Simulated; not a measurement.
# Dy2As2, PBE +U: a self-consistent calculation at fixed positions

Program: an electronic-structure code (development build), plane waves with its own PAW datasets. The cell is strained, with displaced atoms. It was generated, and needn't be a real material.

## Input

Lengths are in Å, energies in eV and positions fractional. Keys for the starting density, mixing and convergence are left out.

```yaml
crystal:
  lattice:
    - [-2.835695, -0.016512, 2.910978]
    - [2.849235, 0.033922, 2.924517]
    - [0.050434, 5.837126, 0.01741]
  atoms:
    - { symbol: Dy, position: [0.986257, 0.034825, 0.02349] }
    - { symbol: Dy, position: [0.53378, 0.492524, 0.515188] }
    - { symbol: As, position: [0.009834, 0.999116, 0.495442] }
    - { symbol: As, position: [0.485052, 0.376038, 0.036948] }
kpoints:
  mp_grid: { grid: [5, 5, 3], shift: [0.0, 0.0, 0.0] }
magnetization:
  spin_polarized: true
scf:
  occupations: { method: tetrahedron }
hamiltonian:
  pseudopotentials: { kind: paw }
  xc: pbe
  hubbard:
    projectors: all-electron-ortho-atomic
    sites: [{ species: Dy, l: f, u_eff: 4.43 }]
basis:
  ecutwfc: 420
```

## Result

- Free energy: -30926.3495 eV per cell, -7731.5874 eV per atom (its zero depends on the PAW datasets)
- Valence electrons: 70
- k-points at the start of the run: 38
- Spin: collinear
- Total spin moment of the cell: about 10.0 μB

Electrons near each atom are the smooth valence density's integral over a sphere (radii in Å: Dy 1.40, As 1.40). The spheres may overlap, only waves up to 11 Å⁻¹ are summed, and the values aren't ionic charges. The spin moments are the program's own, from other spheres that don't overlap.

| Atom | Electrons | Spin moment, μB |
|---|---|---|
| Dy 1 | 17.96 | 4.94 |
| Dy 2 | 17.72 | 4.98 |
| As 3 | 14.29 | -0.04 |
| As 4 | 14.47 | -0.03 |

Long-wave Fourier components of the smooth valence density, as its integral over the cell times exp(-iG·r), in electrons:

| h k l | d, Å | Re | Im |
|---|---|---|---|
| 0 0 1 | 5.836 | -0.42 | -4.38 |
| 0 1 0 | 4.081 | 3.16 | -12.4 |
| 1 0 0 | 4.062 | 0.34 | 2.59 |
| 0 1 1 | 3.371 | 5.89 | -11.6 |
| 1 0 -1 | 3.347 | 5.29 | -0.95 |
| 1 0 1 | 3.321 | 4.57 | -3.04 |
| 0 1 -1 | 3.319 | 10.0 | -8.02 |
| 0 0 2 | 2.918 | 42.6 | -9.79 |
| 1 1 0 | 2.918 | 40.5 | 3.47 |
| 1 -1 0 | 2.842 | 40.2 | -6.31 |
| 1 1 1 | 2.616 | -1.87 | 5.49 |
| 1 1 -1 | 2.604 | -4.97 | 9.87 |
| 1 -1 -1 | 2.573 | -1.83 | 3.52 |
| 1 -1 1 | 2.538 | -2.95 | -1.28 |

This state isn't known to be the ground state. An open f shell has many self-consistent states, and a run often ends in a higher one.
